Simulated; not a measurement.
# Nb2YRb, HSE06: a self-consistent calculation at fixed positions

Program: an electronic-structure code (development build), plane waves with its own PAW datasets. The cell is a known structure type with other elements put in, at an estimated volume. It was generated, and needn't be a real material.

## Input

Lengths are in Å, energies in eV and positions fractional. Keys for the starting density, mixing and convergence are left out.

```yaml
crystal:
  lattice:
    - [2.062661, 3.572629, 0.0]
    - [-2.062661, 3.572629, 0.0]
    - [0.0, -2.381753, 7.529039]
  atoms:
    - { symbol: Nb, position: [0.23382, 0.23382, 0.70146] }
    - { symbol: Nb, position: [0.76618, 0.76618, 0.29854] }
    - { symbol: "Y", position: [0.5, 0.5, 0.5] }
    - { symbol: Rb, position: [0.0, 0.0, 0.0] }
kpoints:
  mp_grid: { grid: [3, 3, 2], shift: [0, 0, 0] }
magnetization:
  spin_polarized: false
scf:
  occupations: { method: fermi_dirac }
hamiltonian:
  pseudopotentials: { kind: paw }
  xc: hse06
basis:
  ecutwfc: 420
```

## Result

The hybrid ran on the mesh above. Its free energy and density were then corrected to a 5×5×3 mesh, by adding the change that a PBE run showed between the two meshes.

- Free energy: -16219.8823 eV per cell, -4054.9706 eV per atom (its zero depends on the PAW datasets)
- Valence electrons: 46
- k-points at the start of the run: 8
- Spin: not polarised

Electrons near each atom are the smooth valence density's integral over a sphere (radii in Å: Nb 1.40, Y 1.40, Rb 1.40). The spheres may overlap, only waves up to 11 Å⁻¹ are summed, and the values aren't ionic charges.

| Atom | Electrons |
|---|---|
| Nb 1 | 11.19 |
| Nb 2 | 11.19 |
| Y 3 | 9.32 |
| Rb 4 | 7.57 |

Long-wave Fourier components of the smooth valence density, as its integral over the cell times exp(-iG·r), in electrons:

| h k l | d, Å | Re | Im |
|---|---|---|---|
| 0 0 1 | 7.529 | -8.91 | 0.00 |
| 0 0 2 | 3.764 | -1.75 | 0.00 |
| 0 1 0 | 3.529 | 0.33 | 0.00 |
| 1 0 0 | 3.529 | 0.33 | 0.00 |
| 1 1 -1 | 3.529 | 0.33 | 0.00 |
| 0 1 -1 | 3.406 | -4.05 | 0.00 |
| 1 0 -1 | 3.406 | -4.05 | 0.00 |
| 1 1 0 | 3.406 | -4.05 | 0.00 |
| 0 1 1 | 3.019 | 21.7 | 0.00 |
| 1 0 1 | 3.019 | 21.7 | 0.00 |
| 1 1 -2 | 3.019 | 21.7 | 0.00 |
| 0 1 -2 | 2.802 | 5.19 | 0.00 |
| 1 0 -2 | 2.802 | 5.19 | 0.00 |
| 1 1 1 | 2.802 | 5.19 | 0.00 |

This state isn't known to be the ground state.
